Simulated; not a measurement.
# Hg2Cs4Se4, PBE: a self-consistent calculation at fixed positions

Program: an electronic-structure code (development build), plane waves with its own PAW datasets. The cell is strained, with displaced atoms. It was generated, and needn't be a real material.

## Input

Lengths are in Å, energies in eV and positions fractional. Keys for the starting density, mixing and convergence are left out.

```yaml
crystal:
  lattice:
    - [8.274067, 0.054625, -0.084794]
    - [0.068943, 10.292148, 0.045911]
    - [-0.048807, 0.020938, 4.797777]
  atoms:
    - { symbol: Hg, position: [0.491549, 0.504019, 0.998379] }
    - { symbol: Hg, position: [0.996351, 0.004961, 0.000478] }
    - { symbol: Cs, position: [0.393603, 0.832272, 0.50581] }
    - { symbol: Cs, position: [0.612722, 0.164934, 0.52652] }
    - { symbol: Cs, position: [0.885847, 0.665249, 0.508647] }
    - { symbol: Cs, position: [0.095149, 0.33967, 0.485484] }
    - { symbol: Se, position: [0.228481, 0.596185, 0.020078] }
    - { symbol: Se, position: [0.768508, 0.398545, 0.002866] }
    - { symbol: Se, position: [0.724114, 0.904949, 0.002735] }
    - { symbol: Se, position: [0.270361, 0.091451, 0.008095] }
kpoints:
  mp_grid: { grid: [2, 2, 4], shift: [0.0, 0.0, 0.0] }
magnetization:
  spin_polarized: false
scf:
  occupations: { method: fermi_dirac }
  lower_state_search: "off"
hamiltonian:
  pseudopotentials: { kind: paw }
  xc: pbe
basis:
  ecutwfc: 420
```

## Result

- Free energy: -72195.0686 eV per cell, -7219.5069 eV per atom (its zero depends on the PAW datasets)
- Energy extrapolated to zero smearing: -72195.0686 eV per cell
- Valence electrons: 140
- k-points at the start of the run: 12
- Spin: not polarised

Electrons near each atom are the smooth valence density's integral over a sphere (radii in Å: Hg 1.40, Cs 1.40, Se 1.40). The spheres may overlap, only waves up to 11 Å⁻¹ are summed, and the values aren't ionic charges.

| Atom | Electrons |
|---|---|
| Hg 1 | 18.67 |
| Hg 2 | 18.64 |
| Cs 3 | 6.71 |
| Cs 4 | 6.70 |
| Cs 5 | 6.71 |
| Cs 6 | 6.70 |
| Se 7 | 15.08 |
| Se 8 | 14.99 |
| Se 9 | 15.00 |
| Se 10 | 15.00 |

Long-wave Fourier components of the smooth valence density, as its integral over the cell times exp(-iG·r), in electrons:

| h k l | d, Å | Re | Im |
|---|---|---|---|
| 0 1 0 | 10.291 | 0.32 | -0.05 |
| 1 0 0 | 8.272 | -0.30 | 0.36 |
| 1 1 0 | 6.490 | 19.3 | -0.46 |
| 1 -1 0 | 6.406 | 16.7 | 3.03 |
| 0 2 0 | 5.146 | 42.2 | -1.25 |
| 0 0 1 | 4.797 | 65.1 | -1.85 |
| 1 2 0 | 4.396 | -38.2 | -2.66 |
| 0 1 1 | 4.363 | 1.30 | 0.80 |
| 1 -2 0 | 4.343 | 37.9 | -1.78 |
| 0 1 -1 | 4.333 | 0.32 | -1.67 |
| 1 0 -1 | 4.187 | 1.97 | 0.30 |
| 2 0 0 | 4.136 | -15.6 | 1.19 |
| 1 0 1 | 4.113 | -3.31 | -2.17 |
| 1 -1 -1 | 3.880 | 29.3 | 1.64 |

This state isn't known to be the ground state.
